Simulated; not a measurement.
# Ca2Pd6O8, r2SCAN: a self-consistent calculation at fixed positions

Program: an electronic-structure code (development build), plane waves with its own PAW datasets. The cell matches entry 1008075 of the Crystallography Open Database, at 1.024 times its volume per atom.

## Input

Lengths are in Å, energies in eV and positions fractional. Keys for the starting density, mixing and convergence are left out.

```yaml
crystal:
  lattice:
    - [5.79175311, 0.0, 0.0]
    - [0.0, 5.79175311, 0.0]
    - [0.0, 0.0, 5.79175311]
  atoms:
    - { symbol: Ca, position: [0.0, 0.0, 0.0] }
    - { symbol: Ca, position: [0.5, 0.5, 0.5] }
    - { symbol: Pd, position: [0.25, 0.0, 0.5] }
    - { symbol: Pd, position: [0.5, 0.75, 0.0] }
    - { symbol: Pd, position: [0.75, 0.0, 0.5] }
    - { symbol: Pd, position: [0.5, 0.25, 0.0] }
    - { symbol: Pd, position: [0.0, 0.5, 0.75] }
    - { symbol: Pd, position: [0.0, 0.5, 0.25] }
    - { symbol: O, position: [0.25, 0.25, 0.25] }
    - { symbol: O, position: [0.25, 0.75, 0.75] }
    - { symbol: O, position: [0.75, 0.75, 0.25] }
    - { symbol: O, position: [0.75, 0.25, 0.75] }
    - { symbol: O, position: [0.75, 0.75, 0.75] }
    - { symbol: O, position: [0.75, 0.25, 0.25] }
    - { symbol: O, position: [0.25, 0.25, 0.75] }
    - { symbol: O, position: [0.25, 0.75, 0.25] }
kpoints:
  mp_grid: { grid: [3, 3, 3], shift: [0.5, 0.5, 0.5] }
magnetization:
  spin_polarized: false
scf:
  occupations: { method: fermi_dirac, width: 0.0136 }
  lower_state_search: "off"
hamiltonian:
  pseudopotentials: { kind: paw }
  xc: r2scan
basis:
  ecutwfc: 500
```

## Result

- Free energy: -50107.1810 eV per cell, -3131.6988 eV per atom (its zero depends on the PAW datasets)
- Energy extrapolated to zero smearing: -50107.1810 eV per cell
- Valence electrons: 176
- k-points at the start of the run: 4
- Spin: not polarised

Electrons near each atom are the smooth valence density's integral over a sphere (radii in Å: Ca 1.40, Pd 1.40, O 0.95). The spheres may overlap, only waves up to 11 Å⁻¹ are summed, and the values aren't ionic charges.

| Atom | Electrons |
|---|---|
| Ca 1 | 8.49 |
| Ca 2 | 8.49 |
| Pd 3 | 17.52 |
| Pd 4 | 17.52 |
| Pd 5 | 17.52 |
| Pd 6 | 17.52 |
| Pd 7 | 17.52 |
| Pd 8 | 17.52 |
| O 9 | 5.69 |
| O 10 | 5.69 |
| O 11 | 5.69 |
| O 12 | 5.69 |
| O 13 | 5.69 |
| O 14 | 5.69 |
| O 15 | 5.69 |
| O 16 | 5.69 |

Long-wave Fourier components of the smooth valence density, as its integral over the cell times exp(-iG·r), in electrons:

| h k l | d, Å | Re | Im |
|---|---|---|---|
| 0 1 1 | 4.095 | -14.0 | 0.00 |
| 0 1 -1 | 4.095 | -14.0 | 0.00 |
| 1 0 1 | 4.095 | -14.0 | 0.00 |
| 1 0 -1 | 4.095 | -14.0 | 0.00 |
| 1 1 0 | 4.095 | -14.0 | 0.00 |
| 1 -1 0 | 4.095 | -14.0 | 0.00 |
| 0 0 2 | 2.896 | -0.87 | 0.00 |
| 0 2 0 | 2.896 | -0.87 | 0.00 |
| 2 0 0 | 2.896 | -0.87 | 0.00 |
| 0 1 2 | 2.590 | 40.7 | 0.00 |
| 0 1 -2 | 2.590 | 40.7 | 0.00 |
| 0 2 1 | 2.590 | -40.7 | 0.00 |
| 0 2 -1 | 2.590 | -40.7 | 0.00 |
| 1 0 2 | 2.590 | -40.7 | 0.00 |

This state isn't known to be the ground state.
